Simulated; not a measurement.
# Lu3HGa2Mn3, a composed functional: a self-consistent calculation at fixed positions

Program: an electronic-structure code (development build), plane waves with its own PAW datasets. The cell is a known structure type with other elements put in, at an estimated volume. It was generated, and needn't be a real material.

## Input

Lengths are in Å, energies in eV and positions fractional. Keys for the starting density, mixing and convergence are left out.

```yaml
crystal:
  lattice:
    - [3.334496, 5.775514, 0.0]
    - [-3.334496, 5.775514, 0.0]
    - [0.0, 0.0, 4.06986]
  atoms:
    - { symbol: Lu, position: [0.566, 0.434, 0.5] }
    - { symbol: Lu, position: [0.434, 0.0, 0.5] }
    - { symbol: Lu, position: [0.0, 0.566, 0.5] }
    - { symbol: H, position: [0.0, 0.0, 0.5] }
    - { symbol: Ga, position: [0.3333, 0.3334, 0.0] }
    - { symbol: Ga, position: [0.6667, 0.6666, 0.0] }
    - { symbol: Mn, position: [0.249, 0.751, 0.0] }
    - { symbol: Mn, position: [0.751, 0.0, 0.0] }
    - { symbol: Mn, position: [0.0, 0.249, 0.0] }
kpoints:
  mp_grid: { grid: [3, 3, 5], shift: [0.0, 0.0, 0.5] }
magnetization:
  spin_polarized: false
scf:
  occupations: { method: fermi_dirac, width: 0.0272 }
  lower_state_search: "off"
hamiltonian:
  pseudopotentials: { kind: paw }
  xc: { exchange: b88, correlation: lyp }
basis:
  ecutwfc: 420
```

## Result

- Free energy: -63584.4922 eV per cell, -7064.9436 eV per atom (its zero depends on the PAW datasets)
- Energy extrapolated to zero smearing: -63584.4674 eV per cell
- Valence electrons: 147
- k-points at the start of the run: 12
- Spin: not polarised

Electrons near each atom are the smooth valence density's integral over a sphere (radii in Å: Lu 1.40, H 0.66, Ga 1.40, Mn 1.40). The spheres may overlap, only waves up to 11 Å⁻¹ are summed, and the values aren't ionic charges.

| Atom | Electrons |
|---|---|
| Lu 1 | 22.97 |
| Lu 2 | 22.97 |
| Lu 3 | 22.97 |
| H 4 | 0.51 |
| Ga 5 | 12.51 |
| Ga 6 | 12.51 |
| Mn 7 | 14.36 |
| Mn 8 | 14.37 |
| Mn 9 | 14.36 |

Long-wave Fourier components of the smooth valence density, as its integral over the cell times exp(-iG·r), in electrons:

| h k l | d, Å | Re | Im |
|---|---|---|---|
| 0 1 0 | 5.776 | -15.6 | 0.00 |
| 1 1 0 | 5.776 | -15.5 | 0.00 |
| 1 0 0 | 5.776 | -15.5 | 0.00 |
| 0 0 1 | 4.070 | -2.96 | 0.00 |
| 1 2 0 | 3.334 | -12.1 | -5.91 |
| 1 -1 0 | 3.334 | -12.1 | -5.91 |
| 2 1 0 | 3.334 | -12.1 | 5.91 |
| 0 1 1 | 3.327 | 15.9 | 0.00 |
| 0 1 -1 | 3.327 | 15.9 | 0.00 |
| 1 0 1 | 3.327 | 15.9 | 0.00 |
| 1 0 -1 | 3.327 | 15.9 | 0.00 |
| 1 1 1 | 3.327 | 15.9 | 0.00 |
| 1 1 -1 | 3.327 | 15.9 | 0.00 |
| 0 2 0 | 2.888 | 21.1 | 0.00 |

This state isn't known to be the ground state.
